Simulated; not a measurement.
# F4Pb, r2SCAN: a self-consistent calculation at fixed positions

Program: an electronic-structure code (development build), plane waves with its own PAW datasets. The cell is a known structure type with other elements put in, at an estimated volume. It was generated, and needn't be a real material.

## Input

Lengths are in Å, energies in eV and positions fractional. Keys for the starting density, mixing and convergence are left out.

```yaml
crystal:
  lattice:
    - [-2.962228, 2.962228, 2.962228]
    - [2.962228, -2.962228, 2.962228]
    - [2.962228, 2.962228, -2.962228]
  atoms:
    - { symbol: F, position: [0.3496, 0.3496, 0.3496] }
    - { symbol: F, position: [0.6504, 0.0, 0.0] }
    - { symbol: F, position: [0.0, 0.0, 0.6504] }
    - { symbol: F, position: [0.0, 0.6504, 0.0] }
    - { symbol: Pb, position: [0.0, 0.0, 0.0] }
kpoints:
  mp_grid: { grid: [4, 4, 4], shift: [0.0, 0.0, 0.0] }
magnetization:
  spin_polarized: false
scf:
  occupations: { method: fermi_dirac }
  lower_state_search: "off"
hamiltonian:
  pseudopotentials: { kind: paw }
  xc: r2scan
basis:
  ecutwfc: 500
```

## Result

- Free energy: -15154.7832 eV per cell, -3030.9566 eV per atom (its zero depends on the PAW datasets)
- Energy extrapolated to zero smearing: -15154.7832 eV per cell
- Valence electrons: 42
- k-points at the start of the run: 8
- Spin: not polarised

Electrons near each atom are the smooth valence density's integral over a sphere (radii in Å: F 0.96, Pb 1.40). The spheres may overlap, only waves up to 11 Å⁻¹ are summed, and the values aren't ionic charges.

| Atom | Electrons |
|---|---|
| F 1 | 6.84 |
| F 2 | 6.84 |
| F 3 | 6.84 |
| F 4 | 6.84 |
| Pb 5 | 13.70 |

Long-wave Fourier components of the smooth valence density, as its integral over the cell times exp(-iG·r), in electrons:

| h k l | d, Å | Re | Im |
|---|---|---|---|
| 0 0 1 | 4.189 | 14.6 | 0.00 |
| 0 1 0 | 4.189 | 14.6 | 0.00 |
| 0 1 -1 | 4.189 | 14.6 | 0.00 |
| 1 0 0 | 4.189 | 14.6 | 0.00 |
| 1 0 -1 | 4.189 | 14.6 | 0.00 |
| 1 -1 0 | 4.189 | 14.6 | 0.00 |
| 1 1 -1 | 2.962 | -5.43 | 0.00 |
| 1 -1 1 | 2.962 | -5.43 | 0.00 |
| 1 -1 -1 | 2.962 | -5.43 | 0.00 |
| 0 1 1 | 2.419 | 3.60 | 12.4 |
| 0 1 -2 | 2.419 | 3.60 | 12.4 |
| 0 2 -1 | 2.419 | 3.60 | -12.4 |
| 1 0 1 | 2.419 | 3.60 | 12.4 |
| 1 0 -2 | 2.419 | 3.60 | 12.4 |

This state isn't known to be the ground state.
